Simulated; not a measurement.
# Na2Cl2, LDA: a self-consistent calculation at fixed positions

Program: an electronic-structure code (development build), plane waves with its own PAW datasets. The cell is disordered. It was generated, and needn't be a real material.

## Input

Lengths are in Å, energies in eV and positions fractional. Keys for the starting density, mixing and convergence are left out.

```yaml
crystal:
  lattice:
    - [3.868959, -0.677949, 1.045475]
    - [0.12477, 4.758368, 0.130586]
    - [-3.246865, 0.021285, 4.926274]
  atoms:
    - { symbol: Na, position: [0.955241, 0.496533, 0.691193] }
    - { symbol: Na, position: [0.008343, 0.008641, 0.289221] }
    - { symbol: Cl, position: [0.397276, 0.554563, 0.201639] }
    - { symbol: Cl, position: [0.509745, 0.995935, 0.796452] }
kpoints:
  mp_grid: { grid: [5, 4, 3], shift: [0.0, 0.5, 0.0] }
magnetization:
  spin_polarized: false
scf:
  occupations: { method: fermi_dirac, width: 0.0292 }
  lower_state_search: "off"
hamiltonian:
  pseudopotentials: { kind: paw }
  xc: lda
basis:
  ecutwfc: 420
```

## Result

- Free energy: -5027.4109 eV per cell, -1256.8527 eV per atom (its zero depends on the PAW datasets)
- Energy extrapolated to zero smearing: -5027.4109 eV per cell
- Valence electrons: 32
- k-points at the start of the run: 30
- Spin: not polarised

Electrons near each atom are the smooth valence density's integral over a sphere (radii in Å: Na 1.40, Cl 1.28). The spheres may overlap, only waves up to 11 Å⁻¹ are summed, and the values aren't ionic charges.

| Atom | Electrons |
|---|---|
| Na 1 | 8.13 |
| Na 2 | 8.15 |
| Cl 3 | 6.15 |
| Cl 4 | 6.14 |

Long-wave Fourier components of the smooth valence density, as its integral over the cell times exp(-iG·r), in electrons:

| h k l | d, Å | Re | Im |
|---|---|---|---|
| 0 0 1 | 5.607 | -1.27 | -0.27 |
| 0 1 0 | 4.716 | 0.31 | 1.41 |
| 1 0 0 | 3.828 | 5.64 | -0.94 |
| 1 0 -1 | 3.751 | -1.43 | 0.07 |
| 0 1 -1 | 3.667 | -0.27 | 5.73 |
| 0 1 1 | 3.555 | 1.93 | -4.68 |
| 1 -1 0 | 3.195 | -1.47 | 1.76 |
| 1 -1 -1 | 3.113 | -4.01 | 19.7 |
| 0 0 2 | 2.804 | -15.7 | -1.37 |
| 1 1 0 | 2.790 | 0.12 | -1.56 |
| 1 1 -1 | 2.785 | -1.25 | 18.9 |
| 1 0 1 | 2.784 | -9.34 | -2.12 |
| 1 0 -2 | 2.696 | -6.03 | 1.68 |
| 1 -1 1 | 2.529 | 3.67 | -14.1 |

This state isn't known to be the ground state.
